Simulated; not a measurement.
# SeYb2, a composed functional: a self-consistent calculation at fixed positions

Program: an electronic-structure code (development build), plane waves with its own PAW datasets. The system is an isolated atom, molecule or cluster in a periodic box.

## Input

Lengths are in Å, energies in eV and positions fractional. Keys for the starting density, mixing and convergence are left out.

```yaml
crystal:
  lattice:
    - [16.14348, 0.0, 0.0]
    - [0.0, 13.561218, 0.0]
    - [0.0, 0.0, 12.044082]
  atoms:
    - { symbol: Se, position: [0.477437972, 0.569115967, 0.500156589] }
    - { symbol: Yb, position: [0.638038858, 0.552063417, 0.514839542] }
    - { symbol: Yb, position: [0.361961142, 0.430884033, 0.485160458] }
kpoints:
  mp_grid: { grid: [1, 1, 1], shift: [0.0, 0.0, 0.0] }
magnetization:
  spin_polarized: false
scf:
  occupations: { method: cold, width: 0.0444 }
  lower_state_search: standard
hamiltonian:
  pseudopotentials: { kind: paw }
  xc: { exchange: r2scan, correlation: pbe }
basis:
  ecutwfc: 500
```

## Result

- Free energy: -33082.5338 eV per cell, -11027.5113 eV per atom (its zero depends on the PAW datasets)
- Energy extrapolated to zero smearing: -33082.5338 eV per cell
- Valence electrons: 64
- k-points at the start of the run: 1
- Spin: not polarised

Electrons near each atom are the smooth valence density's integral over a sphere (radii in Å: Se 1.40, Yb 1.40). The spheres may overlap, only waves up to 11 Å⁻¹ are summed, and the values aren't ionic charges.

| Atom | Electrons |
|---|---|
| Se 1 | 15.12 |
| Yb 2 | 22.01 |
| Yb 3 | 21.99 |

Long-wave Fourier components of the smooth valence density, as its integral over the cell times exp(-iG·r), in electrons:

| h k l | d, Å | Re | Im |
|---|---|---|---|
| 1 0 0 | 16.143 | -46.2 | -2.31 |
| 0 1 0 | 13.561 | -57.5 | 4.44 |
| 0 0 1 | 12.044 | -61.8 | 0.01 |
| 1 1 0 | 10.384 | 29.6 | -3.84 |
| 1 -1 0 | 10.384 | 53.4 | 6.45 |
| 1 0 1 | 9.653 | 41.5 | 2.22 |
| 1 0 -1 | 9.653 | 47.9 | 2.24 |
| 0 1 1 | 9.005 | 54.1 | -4.42 |
| 0 1 -1 | 9.005 | 57.2 | -4.22 |
| 2 0 0 | 8.072 | 7.69 | 4.39 |
| 1 1 1 | 7.864 | -24.8 | 3.96 |
| 1 1 -1 | 7.864 | -32.6 | 3.49 |
| 1 -1 1 | 7.864 | -49.8 | -6.37 |
| 1 -1 -1 | 7.864 | -53.7 | -6.17 |

This state isn't known to be the ground state.
